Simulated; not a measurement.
# Cu2O6V2, PBE: a self-consistent calculation at fixed positions

Program: an electronic-structure code (development build), plane waves with its own PAW datasets. The cell matches entry 1530636 of the Crystallography Open Database, at 0.989 times its volume per atom.

## Input

Lengths are in Å, energies in eV and positions fractional. Keys for the starting density, mixing and convergence are left out.

```yaml
crystal:
  lattice:
    - [2.473613, 4.284421, 0.0]
    - [-2.473613, 4.284421, 0.0]
    - [0.0, -2.85628, 4.67708]
  atoms:
    - { symbol: Cu, position: [0.14183, 0.14183, 0.42549] }
    - { symbol: Cu, position: [0.85817, 0.85817, 0.57451] }
    - { symbol: O, position: [0.44695, 0.71405, 0.2295] }
    - { symbol: O, position: [0.0685, 0.44695, 0.2295] }
    - { symbol: O, position: [0.71405, 0.0685, 0.2295] }
    - { symbol: O, position: [0.55305, 0.28595, 0.7705] }
    - { symbol: O, position: [0.9315, 0.55305, 0.7705] }
    - { symbol: O, position: [0.28595, 0.9315, 0.7705] }
    - { symbol: V, position: [0.35471, 0.35471, 0.06413] }
    - { symbol: V, position: [0.64529, 0.64529, 0.93587] }
kpoints:
  mp_grid: { grid: [5, 5, 4], shift: [0.0, 0.0, 0.0] }
magnetization:
  spin_polarized: false
scf:
  occupations: { method: fermi_dirac }
  lower_state_search: "off"
hamiltonian:
  pseudopotentials: { kind: paw }
  xc: pbe
basis:
  ecutwfc: 420
```

## Result

- Free energy: -22481.9445 eV per cell, -2248.1945 eV per atom (its zero depends on the PAW datasets)
- Energy extrapolated to zero smearing: -22481.9298 eV per cell
- Valence electrons: 100
- k-points at the start of the run: 51
- Spin: not polarised

Electrons near each atom are the smooth valence density's integral over a sphere (radii in Å: Cu 1.40, O 0.95, V 1.40). The spheres may overlap, only waves up to 11 Å⁻¹ are summed, and the values aren't ionic charges.

| Atom | Electrons |
|---|---|
| Cu 1 | 18.64 |
| Cu 2 | 18.64 |
| O 3 | 5.74 |
| O 4 | 5.74 |
| O 5 | 5.74 |
| O 6 | 5.74 |
| O 7 | 5.74 |
| O 8 | 5.74 |
| V 9 | 13.88 |
| V 10 | 13.88 |

Long-wave Fourier components of the smooth valence density, as its integral over the cell times exp(-iG·r), in electrons:

| h k l | d, Å | Re | Im |
|---|---|---|---|
| 0 0 1 | 4.677 | -6.67 | 0.00 |
| 0 1 0 | 4.098 | 5.69 | 0.00 |
| 1 1 -1 | 4.098 | 5.69 | 0.00 |
| 1 0 0 | 4.098 | 5.69 | 0.00 |
| 0 1 -1 | 3.656 | -13.8 | 0.00 |
| 1 1 0 | 3.656 | -13.8 | 0.00 |
| 1 0 -1 | 3.656 | -13.8 | 0.00 |
| 0 1 1 | 2.714 | -37.0 | 0.00 |
| 1 0 1 | 2.714 | -37.0 | 0.00 |
| 1 1 -2 | 2.714 | -37.0 | 0.00 |
| 1 2 -1 | 2.474 | 29.4 | 0.00 |
| 1 -1 0 | 2.474 | 29.4 | 0.00 |
| 2 1 -1 | 2.474 | 29.4 | 0.00 |
| 0 1 -2 | 2.348 | -3.05 | 0.00 |

This state isn't known to be the ground state.
